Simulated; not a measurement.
# VIr3, r2SCAN: a self-consistent calculation at fixed positions

Program: an electronic-structure code (development build), plane waves with its own PAW datasets. The cell matches entry 1538096 of the Crystallography Open Database, at 0.975 times its volume per atom.

## Input

Lengths are in Å, energies in eV and positions fractional. Keys for the starting density, mixing and convergence are left out.

```yaml
crystal:
  lattice:
    - [3.777883, 0.0, 0.0]
    - [0.0, 3.777883, 0.0]
    - [0.0, 0.0, 3.777883]
  atoms:
    - { symbol: V, position: [0.0, 0.0, 0.0] }
    - { symbol: Ir, position: [0.0, 0.5, 0.5] }
    - { symbol: Ir, position: [0.5, 0.0, 0.5] }
    - { symbol: Ir, position: [0.5, 0.5, 0.0] }
kpoints:
  mp_grid: { grid: [5, 5, 5], shift: [0.5, 0.5, 0.5] }
magnetization:
  spin_polarized: false
scf:
  occupations: { method: fermi_dirac }
  lower_state_search: "off"
hamiltonian:
  pseudopotentials: { kind: paw }
  xc: r2scan
basis:
  ecutwfc: 500
```

## Result

- Free energy: -38765.3332 eV per cell, -9691.3333 eV per atom (its zero depends on the PAW datasets)
- Energy extrapolated to zero smearing: -38765.2970 eV per cell
- Valence electrons: 64
- k-points at the start of the run: 10
- Spin: not polarised

Electrons near each atom are the smooth valence density's integral over a sphere (radii in Å: V 1.40, Ir 1.40). The spheres may overlap, only waves up to 11 Å⁻¹ are summed, and the values aren't ionic charges.

| Atom | Electrons |
|---|---|
| V 1 | 12.58 |
| Ir 2 | 16.37 |
| Ir 3 | 16.37 |
| Ir 4 | 16.37 |

Long-wave Fourier components of the smooth valence density, as its integral over the cell times exp(-iG·r), in electrons:

| h k l | d, Å | Re | Im |
|---|---|---|---|
| 0 0 1 | 3.778 | -2.38 | 0.00 |
| 0 1 0 | 3.778 | -2.38 | 0.00 |
| 1 0 0 | 3.778 | -2.38 | 0.00 |
| 0 1 1 | 2.671 | -1.23 | 0.00 |
| 0 1 -1 | 2.671 | -1.23 | 0.00 |
| 1 0 1 | 2.671 | -1.23 | 0.00 |
| 1 0 -1 | 2.671 | -1.23 | 0.00 |
| 1 1 0 | 2.671 | -1.23 | 0.00 |
| 1 -1 0 | 2.671 | -1.23 | 0.00 |
| 1 1 1 | 2.181 | 25.9 | 0.00 |
| 1 1 -1 | 2.181 | 25.9 | 0.00 |
| 1 -1 1 | 2.181 | 25.9 | 0.00 |
| 1 -1 -1 | 2.181 | 25.9 | 0.00 |
| 0 0 2 | 1.889 | 20.4 | 0.00 |

This state isn't known to be the ground state.
